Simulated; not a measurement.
# Pd3Tl3Y3, PBE: a self-consistent calculation at fixed positions

Program: an electronic-structure code (development build), plane waves with its own PAW datasets. The cell is strained, with displaced atoms. It was generated, and needn't be a real material.

## Input

Lengths are in Å, energies in eV and positions fractional. Keys for the starting density, mixing and convergence are left out.

```yaml
crystal:
  lattice:
    - [3.814789, 6.589784, 0.025894]
    - [-3.819859, 6.592711, 0.001659]
    - [0.011733, 0.007701, 3.701277]
  atoms:
    - { symbol: Pd, position: [0.001153, 0.995136, 0.499491] }
    - { symbol: Tl, position: [0.241266, 0.756977, 0.004797] }
    - { symbol: Tl, position: [0.766573, 0.991153, 0.017975] }
    - { symbol: Tl, position: [0.989677, 0.260914, 0.006985] }
    - { symbol: Pd, position: [0.335872, 0.315143, 0.993228] }
    - { symbol: Pd, position: [0.663321, 0.672549, 0.005975] }
    - { symbol: "Y", position: [0.586823, 0.406998, 0.498512] }
    - { symbol: "Y", position: [0.414631, 0.999199, 0.501269] }
    - { symbol: "Y", position: [0.987819, 0.591651, 0.506805] }
kpoints:
  mp_grid: { grid: [3, 3, 5], shift: [0.0, 0.0, 0.0] }
magnetization:
  spin_polarized: false
scf:
  occupations: { method: fermi_dirac, width: 0.0186 }
  lower_state_search: "off"
hamiltonian:
  pseudopotentials: { kind: paw }
  xc: pbe
basis:
  ecutwfc: 420
```

## Result

- Free energy: -66801.6985 eV per cell, -7422.4109 eV per atom (its zero depends on the PAW datasets)
- Energy extrapolated to zero smearing: -66801.6906 eV per cell
- Valence electrons: 126
- k-points at the start of the run: 23
- Spin: not polarised

Electrons near each atom are the smooth valence density's integral over a sphere (radii in Å: Pd 1.40, Tl 1.40, Y 1.40). The spheres may overlap, only waves up to 11 Å⁻¹ are summed, and the values aren't ionic charges.

| Atom | Electrons |
|---|---|
| Pd 1 | 17.68 |
| Tl 2 | 11.55 |
| Tl 3 | 11.59 |
| Tl 4 | 11.54 |
| Pd 5 | 17.38 |
| Pd 6 | 17.41 |
| Y 7 | 8.88 |
| Y 8 | 8.93 |
| Y 9 | 8.92 |

Long-wave Fourier components of the smooth valence density, as its integral over the cell times exp(-iG·r), in electrons:

| h k l | d, Å | Re | Im |
|---|---|---|---|
| 0 1 0 | 6.609 | 6.98 | 0.57 |
| 1 0 0 | 6.604 | 5.91 | 1.31 |
| 1 1 0 | 6.591 | 3.41 | -0.23 |
| 1 -1 0 | 3.817 | 24.3 | 1.29 |
| 1 2 0 | 3.810 | 24.3 | 7.59 |
| 2 1 0 | 3.807 | 24.7 | -2.69 |
| 0 0 1 | 3.701 | 19.2 | -1.28 |
| 0 2 0 | 3.304 | -0.29 | 2.20 |
| 2 0 0 | 3.302 | 4.50 | 2.34 |
| 2 2 0 | 3.296 | 6.63 | 1.44 |
| 1 0 1 | 3.239 | -10.9 | -0.26 |
| 0 1 -1 | 3.234 | -12.7 | 0.61 |
| 1 1 1 | 3.233 | -14.4 | -1.49 |
| 0 1 1 | 3.225 | -11.4 | -1.34 |

This state isn't known to be the ground state.
